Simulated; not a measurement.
# Rh3B2Nd, r2SCAN: a self-consistent calculation at fixed positions

Program: an electronic-structure code (development build), plane waves with its own PAW datasets. The cell is strained, with displaced atoms. It was generated, and needn't be a real material.

## Input

Lengths are in Å, energies in eV and positions fractional. Keys for the starting density, mixing and convergence are left out.

```yaml
crystal:
  lattice:
    - [5.578833, 0.001854, 0.016609]
    - [-2.787811, 4.863206, -0.038378]
    - [0.009515, -0.019893, 3.171366]
  atoms:
    - { symbol: Rh, position: [0.491565, 0.978652, 0.471438] }
    - { symbol: Rh, position: [0.499562, 0.510125, 0.51551] }
    - { symbol: Rh, position: [0.020203, 0.527737, 0.534097] }
    - { symbol: B, position: [0.322671, 0.646574, 0.966017] }
    - { symbol: B, position: [0.658021, 0.338397, 0.983628] }
    - { symbol: Nd, position: [0.993274, 0.017143, 0.039261] }
kpoints:
  mp_grid: { grid: [4, 4, 6], shift: [0.0, 0.5, 0.5] }
magnetization:
  spin_polarized: false
scf:
  occupations: { method: fermi_dirac, width: 0.0335 }
  lower_state_search: standard
hamiltonian:
  pseudopotentials: { kind: paw }
  xc: r2scan
basis:
  ecutwfc: 500
```

## Result

- Free energy: -26904.8292 eV per cell, -4484.1382 eV per atom (its zero depends on the PAW datasets)
- Energy extrapolated to zero smearing: -26904.7990 eV per cell
- Valence electrons: 71
- k-points at the start of the run: 48
- Spin: not polarised

Electrons near each atom are the smooth valence density's integral over a sphere (radii in Å: Rh 1.40, B 1.15, Nd 1.40). The spheres may overlap, only waves up to 11 Å⁻¹ are summed, and the values aren't ionic charges.

| Atom | Electrons |
|---|---|
| Rh 1 | 16.44 |
| Rh 2 | 16.57 |
| Rh 3 | 16.55 |
| B 4 | 3.07 |
| B 5 | 2.68 |
| Nd 6 | 11.54 |

Long-wave Fourier components of the smooth valence density, as its integral over the cell times exp(-iG·r), in electrons:

| h k l | d, Å | Re | Im |
|---|---|---|---|
| 0 1 0 | 4.864 | -6.46 | 4.04 |
| 1 0 0 | 4.841 | -6.31 | -2.29 |
| 1 -1 0 | 4.838 | -6.03 | 2.91 |
| 0 0 1 | 3.171 | -23.5 | 0.28 |
| 1 1 0 | 2.804 | -1.35 | 0.42 |
| 1 -2 0 | 2.803 | -2.08 | 4.48 |
| 2 -1 0 | 2.789 | -2.03 | 1.14 |
| 0 1 -1 | 2.672 | 14.0 | 2.15 |
| 1 -1 1 | 2.666 | 13.9 | -1.08 |
| 1 0 -1 | 2.654 | 13.5 | 0.57 |
| 1 0 1 | 2.651 | 14.3 | 3.16 |
| 0 1 1 | 2.641 | 12.9 | -10.3 |
| 1 -1 -1 | 2.638 | 13.2 | 0.70 |
| 0 2 0 | 2.432 | 29.1 | -2.84 |

This state isn't known to be the ground state.
